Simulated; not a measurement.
# Sn2Nb2Au2Pt, r2SCAN0: a self-consistent calculation at fixed positions

Program: an electronic-structure code (development build), plane waves with its own PAW datasets. The cell is a crystal's, with a point defect. It was generated, and needn't be a real material.

## Input

Lengths are in Å, energies in eV and positions fractional. Keys for the starting density, mixing and convergence are left out.

```yaml
crystal:
  lattice:
    - [-6.53435, 3.089945, 3.346786]
    - [3.251767, 0.0052, 3.31077]
    - [3.391082, 3.471874, -0.134115]
  atoms:
    - { symbol: Sn, position: [0.166023, 0.360868, 0.430249] }
    - { symbol: Sn, position: [0.609098, 0.860813, 0.8476] }
    - { symbol: Nb, position: [0.006743, 0.029349, 0.986024] }
    - { symbol: Nb, position: [0.48177, 0.434901, 0.578526] }
    - { symbol: Au, position: [0.270375, 0.768434, 0.796126] }
    - { symbol: Au, position: [0.764641, 0.227673, 0.260505] }
    - { symbol: Pt, position: [0.881859, 0.696848, 0.583033] }
kpoints:
  mp_grid: { grid: [1, 3, 3], shift: [0, 0, 0] }
magnetization:
  spin_polarized: false
scf:
  occupations: { method: fermi_dirac }
hamiltonian:
  pseudopotentials: { kind: paw }
  xc: r2scan0
basis:
  ecutwfc: 500
```

## Result

The hybrid ran on the mesh above. Its free energy and density were then corrected to a 3×5×4 mesh, by adding the change that an r2SCAN run showed between the two meshes.

- Free energy: -60052.8527 eV per cell, -8578.9790 eV per atom (its zero depends on the PAW datasets)
- Valence electrons: 110
- k-points at the start of the run: 5
- Spin: not polarised

Electrons near each atom are the smooth valence density's integral over a sphere (radii in Å: Sn 1.40, Nb 1.40, Au 1.40, Pt 1.40). The spheres may overlap, only waves up to 11 Å⁻¹ are summed, and the values aren't ionic charges.

| Atom | Electrons |
|---|---|
| Sn 1 | 12.60 |
| Sn 2 | 12.49 |
| Nb 3 | 10.98 |
| Nb 4 | 11.36 |
| Au 5 | 17.97 |
| Au 6 | 17.92 |
| Pt 7 | 17.04 |

Long-wave Fourier components of the smooth valence density, as its integral over the cell times exp(-iG·r), in electrons:

| h k l | d, Å | Re | Im |
|---|---|---|---|
| 1 0 0 | 7.489 | 8.17 | 6.53 |
| 0 0 1 | 4.189 | -11.2 | 15.6 |
| 0 1 0 | 4.045 | -0.21 | 7.64 |
| 1 0 -1 | 4.034 | -17.0 | 9.19 |
| 1 -1 -1 | 3.999 | -16.0 | 5.17 |
| 0 1 1 | 3.827 | -12.5 | 8.92 |
| 1 -1 0 | 3.815 | -2.90 | 9.00 |
| 2 0 0 | 3.744 | -12.4 | 2.45 |
| 1 0 1 | 3.367 | 11.3 | -9.65 |
| 1 1 0 | 3.349 | 10.8 | 5.21 |
| 2 -1 -1 | 3.289 | 9.98 | 2.70 |
| 2 0 -1 | 3.138 | 5.56 | -17.5 |
| 1 1 1 | 3.019 | 16.1 | -17.4 |
| 2 -1 0 | 2.988 | 10.9 | -6.90 |

This state isn't known to be the ground state.
